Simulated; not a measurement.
# Yb4Mg4Pd3Bi, r2SCAN: a self-consistent calculation at fixed positions

Program: an electronic-structure code (development build), plane waves with its own PAW datasets. The cell is a crystal's, with a point defect. It was generated, and needn't be a real material.

## Input

Lengths are in Å, energies in eV and positions fractional. Keys for the starting density, mixing and convergence are left out.

```yaml
crystal:
  lattice:
    - [7.221918, 0.03402, 0.03414]
    - [0.01979, 4.327307, -0.02177]
    - [0.039808, -0.043638, 8.865879]
  atoms:
    - { symbol: Yb, position: [0.025437, 0.248581, 0.679447] }
    - { symbol: Yb, position: [0.471561, 0.687194, 0.17131] }
    - { symbol: Yb, position: [0.516938, 0.239525, 0.816858] }
    - { symbol: Yb, position: [0.965214, 0.775902, 0.301725] }
    - { symbol: Mg, position: [0.137551, 0.228182, 0.052556] }
    - { symbol: Mg, position: [0.364692, 0.745294, 0.556256] }
    - { symbol: Mg, position: [0.634458, 0.274905, 0.460389] }
    - { symbol: Mg, position: [0.841135, 0.756642, 0.941616] }
    - { symbol: Pd, position: [0.292508, 0.256731, 0.380818] }
    - { symbol: Pd, position: [0.233354, 0.758423, 0.848333] }
    - { symbol: Pd, position: [0.746847, 0.198521, 0.134277] }
    - { symbol: Bi, position: [0.735324, 0.73002, 0.628734] }
kpoints:
  mp_grid: { grid: [3, 4, 2], shift: [0.0, 0.5, 0.0] }
magnetization:
  spin_polarized: false
scf:
  occupations: { method: fermi_dirac }
  lower_state_search: standard
hamiltonian:
  pseudopotentials: { kind: paw }
  xc: r2scan
basis:
  ecutwfc: 500
```

## Result

- Free energy: -96303.8404 eV per cell, -8025.3200 eV per atom (its zero depends on the PAW datasets)
- Energy extrapolated to zero smearing: -96303.5907 eV per cell
- Valence electrons: 205
- k-points at the start of the run: 12
- Spin: not polarised

Electrons near each atom are the smooth valence density's integral over a sphere (radii in Å: Yb 1.40, Mg 1.40, Pd 1.40, Bi 1.40). The spheres may overlap, only waves up to 11 Å⁻¹ are summed, and the values aren't ionic charges.

| Atom | Electrons |
|---|---|
| Yb 1 | 22.04 |
| Yb 2 | 21.99 |
| Yb 3 | 22.05 |
| Yb 4 | 21.98 |
| Mg 5 | 8.92 |
| Mg 6 | 9.10 |
| Mg 7 | 9.17 |
| Mg 8 | 9.00 |
| Pd 9 | 17.31 |
| Pd 10 | 17.32 |
| Pd 11 | 17.32 |
| Bi 12 | 13.27 |

Long-wave Fourier components of the smooth valence density, as its integral over the cell times exp(-iG·r), in electrons:

| h k l | d, Å | Re | Im |
|---|---|---|---|
| 0 0 1 | 8.865 | 2.01 | 0.50 |
| 1 0 0 | 7.221 | -5.79 | -2.47 |
| 1 0 1 | 5.625 | -1.64 | 5.10 |
| 1 0 -1 | 5.574 | -14.8 | 2.45 |
| 0 0 2 | 4.433 | -31.8 | -3.10 |
| 0 1 0 | 4.327 | 0.51 | -4.71 |
| 0 1 -1 | 3.904 | -15.2 | 3.86 |
| 0 1 1 | 3.873 | 22.3 | 6.89 |
| 1 0 2 | 3.793 | 20.2 | -0.75 |
| 1 0 -2 | 3.762 | -31.3 | 3.66 |
| 1 1 0 | 3.727 | 11.8 | 8.32 |
| 1 -1 0 | 3.696 | 9.86 | -0.95 |
| 2 0 0 | 3.611 | 14.8 | 5.71 |
| 1 1 -1 | 3.441 | 5.50 | 9.04 |

This state isn't known to be the ground state.
